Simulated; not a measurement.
# Ge2Lu2Au2, PBE: a self-consistent calculation at fixed positions

Program: an electronic-structure code (development build), plane waves with its own PAW datasets. The cell is strained, with displaced atoms. It was generated, and needn't be a real material.

## Input

Lengths are in Å, energies in eV and positions fractional. Keys for the starting density, mixing and convergence are left out.

```yaml
crystal:
  lattice:
    - [4.353934, 0.017394, 0.055456]
    - [-2.161903, 3.696314, -0.023902]
    - [0.090121, 0.007179, 6.928035]
  atoms:
    - { symbol: Ge, position: [0.32111, 0.671593, 0.308199] }
    - { symbol: Ge, position: [0.712405, 0.341891, 0.812876] }
    - { symbol: Lu, position: [0.013117, 0.00543, 0.960943] }
    - { symbol: Lu, position: [0.008363, 0.028865, 0.464916] }
    - { symbol: Au, position: [0.37283, 0.709253, 0.683076] }
    - { symbol: Au, position: [0.59436, 0.260884, 0.203113] }
kpoints:
  mp_grid: { grid: [5, 5, 3], shift: [0.5, 0.5, 0.5] }
magnetization:
  spin_polarized: false
scf:
  occupations: { method: fermi_dirac }
  lower_state_search: "off"
hamiltonian:
  pseudopotentials: { kind: paw }
  xc: pbe
basis:
  ecutwfc: 420
```

## Result

- Free energy: -64356.3254 eV per cell, -10726.0542 eV per atom (its zero depends on the PAW datasets)
- Energy extrapolated to zero smearing: -64356.3122 eV per cell
- Valence electrons: 116
- k-points at the start of the run: 38
- Spin: not polarised

Electrons near each atom are the smooth valence density's integral over a sphere (radii in Å: Ge 1.40, Lu 1.40, Au 1.40). The spheres may overlap, only waves up to 11 Å⁻¹ are summed, and the values aren't ionic charges.

| Atom | Electrons |
|---|---|
| Ge 1 | 13.49 |
| Ge 2 | 13.34 |
| Lu 3 | 23.04 |
| Lu 4 | 23.09 |
| Au 5 | 18.15 |
| Au 6 | 18.17 |

Long-wave Fourier components of the smooth valence density, as the integral over the cell of the density times exp(-iG·r), in electrons:

| h k l | d, Å | Re | Im |
|---|---|---|---|
| 0 0 1 | 6.926 | -1.82 | -0.34 |
| 1 0 0 | 3.766 | 10.1 | -4.04 |
| 1 -1 0 | 3.740 | 10.4 | 2.29 |
| 0 1 0 | 3.705 | 22.6 | -4.08 |
| 0 0 2 | 3.463 | -1.64 | 14.2 |
| 1 0 1 | 3.341 | -1.54 | 16.8 |
| 1 -1 1 | 3.320 | -4.85 | -16.9 |
| 1 0 -1 | 3.277 | 3.73 | 8.03 |
| 0 1 1 | 3.269 | -6.65 | -14.7 |
| 0 1 -1 | 3.264 | 8.27 | -10.3 |
| 1 -1 -1 | 3.262 | 5.28 | -16.2 |
| 1 0 2 | 2.579 | 41.5 | 18.0 |
| 1 -1 2 | 2.568 | 44.1 | 14.6 |
| 0 1 2 | 2.532 | 38.9 | 7.98 |

This state isn't known to be the ground state.
